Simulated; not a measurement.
# Dy2Ag4In2, PBE: a self-consistent calculation at fixed positions

Program: an electronic-structure code (development build), plane waves with its own PAW datasets. The cell is a slab in vacuum. It was generated, and needn't be a real material.

## Input

Lengths are in Å, energies in eV and positions fractional. Keys for the starting density, mixing and convergence are left out.

```yaml
crystal:
  lattice:
    - [4.794704, 0.0, 0.0]
    - [2.461472, -4.150526, 0.0]
    - [0.0, 0.0, 23.83180202]
  atoms:
    - { symbol: Dy, position: [0.084133, 0.149053, 0.40241131], spin: 5.0 }
    - { symbol: Dy, position: [0.4137, 0.481749, 0.55942462], spin: -5.0 }
    - { symbol: Ag, position: [0.441777, 0.467432, 0.43784858] }
    - { symbol: Ag, position: [0.75183, 0.821774, 0.60933874] }
    - { symbol: Ag, position: [0.779471, 0.787075, 0.35666627] }
    - { symbol: Ag, position: [0.126697, 0.103217, 0.52445674] }
    - { symbol: In, position: [0.732838, 0.841816, 0.48925496] }
    - { symbol: In, position: [0.114946, 0.168924, 0.64333373] }
kpoints:
  mp_grid: { grid: [5, 4, 1], shift: [0.0, 0.0, 0.0] }
magnetization:
  spin_polarized: true
scf:
  occupations: { method: fermi_dirac }
hamiltonian:
  pseudopotentials: { kind: paw }
  xc: pbe
efield:
  axis: 3
  dipole_correction: true
basis:
  ecutwfc: 420
```

## Result

- Free energy: -62767.9613 eV per cell, -7845.9952 eV per atom (its zero depends on the PAW datasets)
- Energy extrapolated to zero smearing: -62767.7619 eV per cell
- Valence electrons: 142
- k-points at the start of the run: 11
- Spin: collinear
- Total spin moment of the cell: about 0.0 μB

Electrons near each atom are the smooth valence density's integral over a sphere (radii in Å: Dy 1.40, Ag 1.40, In 1.40). The spheres may overlap, only waves up to 11 Å⁻¹ are summed, and the values aren't ionic charges. The spin moments are the program's own, from other spheres that don't overlap.

| Atom | Electrons | Spin moment, μB |
|---|---|---|
| Dy 1 | 17.87 | 4.58 |
| Dy 2 | 17.95 | -4.63 |
| Ag 3 | 18.19 | 0.01 |
| Ag 4 | 18.16 | -0.01 |
| Ag 5 | 18.03 | 0.01 |
| Ag 6 | 18.31 | 0.00 |
| In 7 | 11.61 | 0.00 |
| In 8 | 11.42 | -0.01 |

Long-wave Fourier components of the smooth valence density, as its integral over the cell times exp(-iG·r), in electrons:

| h k l | d, Å | Re | Im |
|---|---|---|---|
| 0 0 1 | 23.832 | -118 | -2.07 |
| 0 0 2 | 11.916 | 60.2 | 1.86 |
| 0 0 3 | 7.944 | -2.47 | 1.11 |
| 0 0 4 | 5.958 | -28.0 | -5.19 |
| 0 0 5 | 4.766 | 26.4 | 8.11 |
| 1 1 0 | 4.180 | -9.67 | -4.57 |
| 0 1 0 | 4.151 | 10.9 | 2.02 |
| 1 0 0 | 4.124 | 5.43 | 1.56 |
| 1 1 1 | 4.117 | 4.08 | 3.44 |
| 1 1 -1 | 4.117 | 1.16 | 3.19 |
| 0 1 1 | 4.089 | -3.01 | 2.51 |
| 0 1 -1 | 4.089 | -10.5 | -0.69 |
| 1 0 1 | 4.064 | 4.40 | 1.06 |
| 1 0 -1 | 4.064 | -6.76 | 4.35 |

This state isn't known to be the ground state. An open f shell has many self-consistent states, and a run often ends in a higher one.
